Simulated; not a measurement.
# CuS, PBE: a self-consistent calculation at fixed positions

Program: an electronic-structure code (development build), plane waves with its own PAW datasets. The cell is a known structure type with other elements put in, then strained and with its atoms displaced. It was generated, and needn't be a real material.

## Input

Lengths are in Å, energies in eV and positions fractional. Keys for the starting density, mixing and convergence are left out.

```yaml
crystal:
  lattice:
    - [-0.011315, 2.566674, 2.707984]
    - [2.66101, -0.059523, 2.756192]
    - [2.559009, 2.512881, 0.042477]
  atoms:
    - { symbol: Cu, position: [0.960985, 0.008847, 0.998406] }
    - { symbol: S, position: [0.599959, 0.430514, 0.466983] }
kpoints:
  mp_grid: { grid: [6, 6, 6], shift: [0.5, 0.0, 0.5] }
magnetization:
  spin_polarized: false
scf:
  occupations: { method: fermi_dirac }
  lower_state_search: "off"
hamiltonian:
  pseudopotentials: { kind: paw }
  xc: pbe
basis:
  ecutwfc: 420
```

## Result

- Free energy: -7526.9858 eV per cell, -3763.4929 eV per atom (its zero depends on the PAW datasets)
- Energy extrapolated to zero smearing: -7526.9526 eV per cell
- Valence electrons: 25
- k-points at the start of the run: 108
- Spin: not polarised

Electrons near each atom are the smooth valence density's integral over a sphere (radii in Å: Cu 1.40, S 1.32). The spheres may overlap, only waves up to 11 Å⁻¹ are summed, and the values aren't ionic charges.

| Atom | Electrons |
|---|---|
| Cu 1 | 18.33 |
| S 2 | 5.20 |

Long-wave Fourier components of the smooth valence density, as the integral over the cell of the density times exp(-iG·r), in electrons:

| h k l | d, Å | Re | Im |
|---|---|---|---|
| 0 1 0 | 3.118 | 12.2 | -2.03 |
| 1 0 0 | 3.046 | 12.0 | 5.15 |
| 1 1 1 | 3.022 | 11.6 | 2.85 |
| 0 0 1 | 2.959 | 11.9 | -0.38 |
| 1 1 0 | 2.710 | 15.6 | 2.22 |
| 0 1 1 | 2.613 | 15.1 | 0.50 |
| 1 0 1 | 2.568 | 14.7 | 2.68 |
| 1 2 1 | 1.914 | 11.4 | 1.84 |
| 1 -1 0 | 1.873 | 10.6 | 2.77 |
| 0 1 -1 | 1.865 | 11.3 | -0.60 |
| 2 1 1 | 1.863 | 10.1 | 4.35 |
| 1 0 -1 | 1.850 | 10.7 | 2.13 |
| 1 1 2 | 1.793 | 10.6 | 2.26 |
| 1 2 0 | 1.643 | 9.34 | 1.16 |

This state isn't known to be the ground state.
